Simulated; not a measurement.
# Se8C5Tl, a composed functional: a self-consistent calculation at fixed positions

Program: an electronic-structure code (development build), plane waves with its own PAW datasets. The cell is a known structure type with other elements put in, at an estimated volume. It was generated, and needn't be a real material.

## Input

Lengths are in Å, energies in eV and positions fractional. Keys for the starting density, mixing and convergence are left out.

```yaml
crystal:
  lattice:
    - [0.0, 3.523522, 0.0]
    - [9.165646, -1.761761, 0.0]
    - [2.22443, 0.0, -8.479029]
  atoms:
    - { symbol: Se, position: [0.9262, 0.8524, 0.6613] }
    - { symbol: Se, position: [0.0738, 0.1476, 0.3387] }
    - { symbol: C, position: [0.7954, 0.5908, 0.8336] }
    - { symbol: C, position: [0.2046, 0.4092, 0.1664] }
    - { symbol: Se, position: [0.6681, 0.3362, 0.007] }
    - { symbol: Se, position: [0.3319, 0.6638, 0.993] }
    - { symbol: C, position: [0.1571, 0.3142, 0.5181] }
    - { symbol: C, position: [0.8429, 0.6858, 0.4819] }
    - { symbol: Se, position: [0.585, 0.17, 0.6789] }
    - { symbol: Se, position: [0.415, 0.83, 0.3211] }
    - { symbol: Se, position: [0.2604, 0.5208, 0.6575] }
    - { symbol: Se, position: [0.7396, 0.4792, 0.3425] }
    - { symbol: C, position: [0.5, 0.0, 0.5] }
    - { symbol: Tl, position: [0.0, 0.0, 0.0] }
kpoints:
  mp_grid: { grid: [5, 2, 2], shift: [0.5, 0.5, 0.5] }
magnetization:
  spin_polarized: false
scf:
  occupations: { method: fermi_dirac }
  lower_state_search: "off"
hamiltonian:
  pseudopotentials: { kind: paw }
  xc: { exchange: r2scan, correlation: pbesol }
basis:
  ecutwfc: 500
```

## Result

- Free energy: -56582.3303 eV per cell, -4041.5950 eV per atom (its zero depends on the PAW datasets)
- Energy extrapolated to zero smearing: -56582.1724 eV per cell
- Valence electrons: 161
- k-points at the start of the run: 10
- Spin: not polarised

Electrons near each atom are the smooth valence density's integral over a sphere (radii in Å: Se 1.40, C 1.06, Tl 1.40). The spheres may overlap, only waves up to 11 Å⁻¹ are summed, and the values aren't ionic charges.

| Atom | Electrons |
|---|---|
| Se 1 | 14.78 |
| Se 2 | 14.78 |
| C 3 | 3.13 |
| C 4 | 3.13 |
| Se 5 | 14.76 |
| Se 6 | 14.76 |
| C 7 | 3.12 |
| C 8 | 3.12 |
| Se 9 | 14.78 |
| Se 10 | 14.78 |
| Se 11 | 14.74 |
| Se 12 | 14.74 |
| C 13 | 3.17 |
| Tl 14 | 11.15 |

Long-wave Fourier components of the smooth valence density, as its integral over the cell times exp(-iG·r), in electrons:

| h k l | d, Å | Re | Im |
|---|---|---|---|
| 0 1 0 | 8.866 | -6.50 | 0.00 |
| 0 0 1 | 8.479 | -11.0 | 0.00 |
| 0 1 1 | 7.092 | -10.7 | 0.00 |
| 0 1 -1 | 5.473 | -3.69 | 0.00 |
| 0 2 0 | 4.433 | 2.30 | 0.00 |
| 0 2 1 | 4.415 | 5.00 | 0.00 |
| 0 1 2 | 4.270 | -7.35 | 0.00 |
| 0 0 2 | 4.239 | 2.68 | 0.00 |
| 0 2 -1 | 3.574 | -13.1 | 0.00 |
| 0 2 2 | 3.546 | 2.64 | 0.00 |
| 0 1 -2 | 3.495 | -4.05 | 0.00 |
| 1 0 0 | 3.456 | -2.83 | 0.00 |
| 1 -1 0 | 3.456 | -2.82 | 0.00 |
| 1 0 1 | 3.257 | -7.48 | 0.00 |

This state isn't known to be the ground state.
